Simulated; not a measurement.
# Zr4C2S2, r2SCAN: a self-consistent calculation at fixed positions

Program: an electronic-structure code (development build), plane waves with its own PAW datasets. The cell is strained, with displaced atoms. It was generated, and needn't be a real material.

## Input

Lengths are in Å, energies in eV and positions fractional. Keys for the starting density, mixing and convergence are left out.

```yaml
crystal:
  lattice:
    - [1.615687, 2.99336, 0.017201]
    - [-1.68467, 3.033187, 0.002973]
    - [0.050738, 0.041535, 11.852723]
  atoms:
    - { symbol: Zr, position: [0.281146, 0.359832, 0.112674] }
    - { symbol: Zr, position: [0.774975, 0.614133, 0.610734] }
    - { symbol: Zr, position: [0.268587, 0.315162, 0.376029] }
    - { symbol: Zr, position: [0.676879, 0.765491, 0.885339] }
    - { symbol: C, position: [0.910788, 0.048059, 0.995134] }
    - { symbol: C, position: [0.980512, 0.053805, 0.496368] }
    - { symbol: S, position: [0.693763, 0.674434, 0.234662] }
    - { symbol: S, position: [0.315033, 0.306333, 0.762081] }
kpoints:
  mp_grid: { grid: [6, 6, 2], shift: [0.5, 0.5, 0.5] }
magnetization:
  spin_polarized: false
scf:
  occupations: { method: cold, width: 0.0394 }
  lower_state_search: "off"
hamiltonian:
  pseudopotentials: { kind: paw }
  xc: r2scan
basis:
  ecutwfc: 500
```

## Result

- Free energy: -19101.9300 eV per cell, -2387.7412 eV per atom (its zero depends on the PAW datasets)
- Energy extrapolated to zero smearing: -19101.9296 eV per cell
- Valence electrons: 68
- k-points at the start of the run: 36
- Spin: not polarised

Electrons near each atom are the smooth valence density's integral over a sphere (radii in Å: Zr 1.40, C 1.06, S 1.32). The spheres may overlap, only waves up to 11 Å⁻¹ are summed, and the values aren't ionic charges.

| Atom | Electrons |
|---|---|
| Zr 1 | 10.50 |
| Zr 2 | 10.29 |
| Zr 3 | 10.33 |
| Zr 4 | 10.71 |
| C 5 | 3.87 |
| C 6 | 3.81 |
| S 7 | 6.04 |
| S 8 | 6.03 |

Long-wave Fourier components of the smooth valence density, as the integral over the cell of the density times exp(-iG·r), in electrons:

| h k l | d, Å | Re | Im |
|---|---|---|---|
| 0 0 1 | 11.852 | 1.35 | -0.55 |
| 0 0 2 | 5.926 | 2.29 | 0.40 |
| 0 0 3 | 3.951 | -1.18 | 1.03 |
| 1 1 0 | 3.013 | -18.3 | 1.70 |
| 0 0 4 | 2.963 | -12.8 | -1.44 |
| 1 1 1 | 2.925 | 4.76 | 3.14 |
| 0 1 0 | 2.923 | -7.25 | -1.86 |
| 1 1 -1 | 2.915 | -5.26 | 4.38 |
| 1 0 0 | 2.866 | -0.81 | 1.09 |
| 0 1 -1 | 2.841 | 10.4 | -0.02 |
| 0 1 1 | 2.835 | -5.56 | 3.71 |
| 1 0 1 | 2.792 | -13.0 | 0.29 |
| 1 0 -1 | 2.779 | 6.27 | 0.41 |
| 1 1 2 | 2.693 | 4.77 | -1.95 |

This state isn't known to be the ground state.
